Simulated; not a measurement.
# Ce2Se6Pr2, a composed functional: a self-consistent calculation at fixed positions

Program: an electronic-structure code (development build), plane waves with its own PAW datasets. The cell is disordered. It was generated, and needn't be a real material.

## Input

Lengths are in Å, energies in eV and positions fractional. Keys for the starting density, mixing and convergence are left out.

```yaml
crystal:
  lattice:
    - [5.785715, 0.353965, -0.635374]
    - [-0.354264, 6.665803, -0.158305]
    - [-0.089643, -0.250279, 8.04446]
  atoms:
    - { symbol: Ce, position: [0.315267, 0.363308, 0.837608] }
    - { symbol: Ce, position: [0.599226, 0.915053, 0.651914] }
    - { symbol: Se, position: [0.445963, 0.314702, 0.460927] }
    - { symbol: Se, position: [0.893914, 0.698096, 0.955187] }
    - { symbol: Pr, position: [0.64685, 0.003147, 0.199069] }
    - { symbol: Pr, position: [0.065516, 0.664565, 0.437318] }
    - { symbol: Se, position: [0.047627, 0.141556, 0.504488] }
    - { symbol: Se, position: [0.465179, 0.554518, 0.207695] }
    - { symbol: Se, position: [0.96956, 0.359264, 0.117081] }
    - { symbol: Se, position: [0.789852, 0.438989, 0.691454] }
kpoints:
  mp_grid: { grid: [3, 3, 3], shift: [0.5, 0.0, 0.0] }
magnetization:
  spin_polarized: false
scf:
  occupations: { method: fermi_dirac }
  lower_state_search: "off"
hamiltonian:
  pseudopotentials: { kind: paw }
  xc:
    exchange: { pbe: { weight: 1.0, kappa: 0.737, mu: 0.1883 } }
    correlation: { pbe: { weight: 1.0, beta: 0.071 } }
basis:
  ecutwfc: 420
```

## Result

- Free energy: -59587.1090 eV per cell, -5958.7109 eV per atom (its zero depends on the PAW datasets)
- Energy extrapolated to zero smearing: -59586.2766 eV per cell
- Valence electrons: 146
- k-points at the start of the run: 14
- Spin: not polarised

Electrons near each atom are the smooth valence density's integral over a sphere (radii in Å: Ce 1.40, Se 1.40, Pr 1.40). The spheres may overlap, only waves up to 11 Å⁻¹ are summed, and the values aren't ionic charges.

| Atom | Electrons |
|---|---|
| Ce 1 | 9.24 |
| Ce 2 | 9.27 |
| Se 3 | 15.00 |
| Se 4 | 14.88 |
| Pr 5 | 10.34 |
| Pr 6 | 10.37 |
| Se 7 | 14.93 |
| Se 8 | 14.91 |
| Se 9 | 14.89 |
| Se 10 | 14.97 |

Long-wave Fourier components of the smooth valence density, as its integral over the cell times exp(-iG·r), in electrons:

| h k l | d, Å | Re | Im |
|---|---|---|---|
| 0 0 1 | 7.978 | -12.8 | -7.64 |
| 0 1 0 | 6.667 | -30.8 | -16.3 |
| 1 0 0 | 5.788 | 7.44 | 14.3 |
| 0 1 -1 | 5.255 | -13.3 | 16.5 |
| 0 1 1 | 4.987 | -12.1 | 18.8 |
| 1 0 -1 | 4.981 | 16.6 | 4.61 |
| 1 0 1 | 4.436 | -1.12 | 19.2 |
| 1 1 0 | 4.379 | -12.9 | 4.10 |
| 1 -1 0 | 4.362 | 9.65 | 0.74 |
| 1 1 -1 | 4.062 | -23.1 | 12.5 |
| 0 0 2 | 3.989 | 9.56 | -15.1 |
| 1 -1 -1 | 3.922 | -27.2 | 6.84 |
| 1 -1 1 | 3.739 | 11.9 | 3.73 |
| 1 1 1 | 3.649 | -8.10 | -12.4 |

This state isn't known to be the ground state.
